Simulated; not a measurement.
# O2La2I2, a composed functional: a self-consistent calculation at fixed positions

Program: an electronic-structure code (development build), plane waves with its own PAW datasets. The cell is a known structure type with other elements put in, at an estimated volume. It was generated, and needn't be a real material.

## Input

Lengths are in Å, energies in eV and positions fractional. Keys for the starting density, mixing and convergence are left out.

```yaml
crystal:
  lattice:
    - [4.181008, 0.0, 0.0]
    - [0.0, 4.181008, 0.0]
    - [0.0, 0.0, 9.488029]
  atoms:
    - { symbol: O, position: [0.0, 0.0, 0.0] }
    - { symbol: O, position: [0.5, 0.5, 0.0] }
    - { symbol: La, position: [0.0, 0.5, 0.1311] }
    - { symbol: La, position: [0.5, 0.0, 0.8689] }
    - { symbol: I, position: [0.0, 0.5, 0.6699] }
    - { symbol: I, position: [0.5, 0.0, 0.3301] }
kpoints:
  mp_grid: { grid: [4, 4, 2], shift: [0.0, 0.0, 0.5] }
magnetization:
  spin_polarized: false
scf:
  occupations: { method: fermi_dirac, width: 0.0331 }
  lower_state_search: "off"
hamiltonian:
  pseudopotentials: { kind: paw }
  xc: { exchange: b88, correlation: lda }
basis:
  ecutwfc: 420
```

## Result

- Free energy: -29035.4686 eV per cell, -4839.2448 eV per atom (its zero depends on the PAW datasets)
- Energy extrapolated to zero smearing: -29035.4686 eV per cell
- Valence electrons: 68
- k-points at the start of the run: 6
- Spin: not polarised

Electrons near each atom are the smooth valence density's integral over a sphere (radii in Å: O 0.95, La 1.40, I 1.40). The spheres may overlap, only waves up to 11 Å⁻¹ are summed, and the values aren't ionic charges.

| Atom | Electrons |
|---|---|
| O 1 | 5.72 |
| O 2 | 5.72 |
| La 3 | 8.19 |
| La 4 | 8.19 |
| I 5 | 15.19 |
| I 6 | 15.19 |

Long-wave Fourier components of the smooth valence density, as its integral over the cell times exp(-iG·r), in electrons:

| h k l | d, Å | Re | Im |
|---|---|---|---|
| 0 0 1 | 9.488 | 9.47 | 0.00 |
| 0 0 2 | 4.744 | -4.47 | 0.00 |
| 0 1 1 | 3.826 | 0.00 | -13.2 |
| 0 1 -1 | 3.826 | 0.00 | 13.2 |
| 1 0 1 | 3.826 | 0.00 | 13.2 |
| 1 0 -1 | 3.826 | 0.00 | -13.2 |
| 0 0 3 | 3.163 | 23.7 | 0.00 |
| 0 1 2 | 3.137 | 0.00 | 26.5 |
| 0 1 -2 | 3.137 | 0.00 | -26.5 |
| 1 0 2 | 3.137 | 0.00 | -26.5 |
| 1 0 -2 | 3.137 | 0.00 | 26.5 |
| 1 1 0 | 2.956 | -18.8 | 0.00 |
| 1 -1 0 | 2.956 | -18.8 | 0.00 |
| 1 1 1 | 2.823 | 13.1 | 0.00 |

This state isn't known to be the ground state.
